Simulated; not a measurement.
# ThNi2, HSE06: a self-consistent calculation at fixed positions

Program: an electronic-structure code (development build), plane waves with its own PAW datasets. The cell is a known structure type with other elements put in, then strained and with its atoms displaced. It was generated, and needn't be a real material.

## Input

Lengths are in Å, energies in eV and positions fractional. Keys for the starting density, mixing and convergence are left out.

```yaml
crystal:
  lattice:
    - [2.112842, 3.673819, 0.004086]
    - [-2.133182, 3.685563, -0.001236]
    - [0.004202, 0.001299, 3.358967]
  atoms:
    - { symbol: Th, position: [0.007101, 0.011319, 0.994609], spin: 0.0 }
    - { symbol: Ni, position: [0.325648, 0.337849, 0.511559], spin: 2.0 }
    - { symbol: Ni, position: [0.680394, 0.63636, 0.507982], spin: 2.0 }
kpoints:
  mp_grid: { grid: [3, 3, 3], shift: [0, 0, 0] }
magnetization:
  spin_polarized: true
scf:
  occupations: { method: gaussian, width: 0.0133 }
hamiltonian:
  pseudopotentials: { kind: paw }
  xc: hse06
basis:
  ecutwfc: 420
```

## Result

The hybrid ran on the mesh above. Its density was then corrected to a 5×5×5 mesh, by adding the change that a PBE run showed between the two meshes.

- Free energy: -24912.3883 eV per cell, -8304.1294 eV per atom (its zero depends on the PAW datasets)
- Energy extrapolated to zero smearing: -24912.3883 eV per cell
- Valence electrons: 48
- k-points at the start of the run: 14
- Spin: collinear, with every site's spin moment under 0.01 μB

Electrons near each atom are the smooth valence density's integral over a sphere (radii in Å: Th 1.40, Ni 1.38). The spheres may overlap, only waves up to 11 Å⁻¹ are summed, and the values aren't ionic charges.

| Atom | Electrons |
|---|---|
| Th 1 | 8.56 |
| Ni 2 | 17.90 |
| Ni 3 | 17.91 |

Long-wave Fourier components of the smooth valence density, as the integral over the cell of the density times exp(-iG·r), in electrons:

| h k l | d, Å | Re | Im |
|---|---|---|---|
| 0 1 0 | 3.687 | -12.2 | -1.83 |
| 1 1 0 | 3.680 | -8.41 | -1.50 |
| 1 0 0 | 3.669 | -7.74 | 0.01 |
| 0 0 1 | 3.359 | -24.1 | 1.94 |
| 0 1 -1 | 2.485 | 16.6 | 1.80 |
| 1 1 1 | 2.482 | 13.5 | -0.18 |
| 0 1 1 | 2.481 | 17.1 | 0.21 |
| 1 0 1 | 2.481 | 13.4 | -0.92 |
| 1 1 -1 | 2.480 | 13.9 | 1.09 |
| 1 0 -1 | 2.474 | 12.9 | 0.27 |
| 1 2 0 | 2.129 | 22.9 | 2.88 |
| 1 -1 0 | 2.123 | 22.9 | -2.14 |
| 2 1 0 | 2.119 | 23.3 | 0.74 |
| 0 2 0 | 1.843 | -5.27 | -1.04 |

This state isn't known to be the ground state.
